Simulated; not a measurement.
# F10Cs4P2, r2SCAN: a self-consistent calculation at fixed positions

Program: an electronic-structure code (development build), plane waves with its own PAW datasets. The cell is a known structure type with other elements put in, at an estimated volume. It was generated, and needn't be a real material.

## Input

Lengths are in Å, energies in eV and positions fractional. Keys for the starting density, mixing and convergence are left out.

```yaml
crystal:
  lattice:
    - [6.385766, 0.0, 0.0]
    - [3.192883, -6.990184, 0.0]
    - [0.0, 0.0, -6.638374]
  atoms:
    - { symbol: F, position: [0.333, 0.778, 0.028] }
    - { symbol: F, position: [0.667, 0.222, 0.528] }
    - { symbol: F, position: [0.111, 0.222, 0.972] }
    - { symbol: F, position: [0.889, 0.778, 0.472] }
    - { symbol: F, position: [0.667, 0.222, 0.972] }
    - { symbol: F, position: [0.333, 0.778, 0.472] }
    - { symbol: F, position: [0.889, 0.778, 0.028] }
    - { symbol: F, position: [0.111, 0.222, 0.528] }
    - { symbol: Cs, position: [0.578, 0.844, 0.75] }
    - { symbol: Cs, position: [0.422, 0.156, 0.25] }
    - { symbol: Cs, position: [0.25, 0.5, 0.75] }
    - { symbol: Cs, position: [0.75, 0.5, 0.25] }
    - { symbol: P, position: [0.911, 0.178, 0.75] }
    - { symbol: P, position: [0.089, 0.822, 0.25] }
    - { symbol: F, position: [0.759, 0.482, 0.75] }
    - { symbol: F, position: [0.241, 0.518, 0.25] }
kpoints:
  mp_grid: { grid: [3, 3, 3], shift: [0.0, 0.5, 0.5] }
magnetization:
  spin_polarized: false
scf:
  occupations: { method: fermi_dirac }
  lower_state_search: "off"
hamiltonian:
  pseudopotentials: { kind: paw }
  xc: r2scan
basis:
  ecutwfc: 500
```

## Result

- Free energy: -32367.8902 eV per cell, -2022.9931 eV per atom (its zero depends on the PAW datasets)
- Energy extrapolated to zero smearing: -32367.8902 eV per cell
- Valence electrons: 116
- k-points at the start of the run: 8
- Spin: not polarised

Electrons near each atom are the smooth valence density's integral over a sphere (radii in Å: F 0.96, Cs 1.40, P 1.39). The spheres may overlap, only waves up to 11 Å⁻¹ are summed, and the values aren't ionic charges.

| Atom | Electrons |
|---|---|
| F 1 | 6.68 |
| F 2 | 6.68 |
| F 3 | 6.68 |
| F 4 | 6.68 |
| F 5 | 6.68 |
| F 6 | 6.68 |
| F 7 | 6.68 |
| F 8 | 6.68 |
| Cs 9 | 6.78 |
| Cs 10 | 6.78 |
| Cs 11 | 6.71 |
| Cs 12 | 6.71 |
| P 13 | 3.97 |
| P 14 | 3.97 |
| F 15 | 6.66 |
| F 16 | 6.66 |

Long-wave Fourier components of the smooth valence density, as its integral over the cell times exp(-iG·r), in electrons:

| h k l | d, Å | Re | Im |
|---|---|---|---|
| 0 1 0 | 6.990 | -6.87 | 0.00 |
| 1 0 0 | 5.809 | 2.26 | 0.00 |
| 1 1 0 | 5.809 | 2.26 | 0.00 |
| 0 1 1 | 4.814 | 6.18 | 0.00 |
| 0 1 -1 | 4.814 | -6.18 | 0.00 |
| 1 0 1 | 4.371 | -10.9 | 0.00 |
| 1 0 -1 | 4.371 | 10.9 | 0.00 |
| 1 1 1 | 4.371 | 10.9 | 0.00 |
| 1 1 -1 | 4.371 | -10.9 | 0.00 |
| 1 2 0 | 3.764 | -7.50 | 0.00 |
| 1 -1 0 | 3.764 | -7.50 | 0.00 |
| 0 2 0 | 3.495 | -30.0 | 0.00 |
| 0 0 2 | 3.319 | 13.9 | 0.00 |
| 1 2 1 | 3.275 | 7.45 | 0.00 |

This state isn't known to be the ground state.
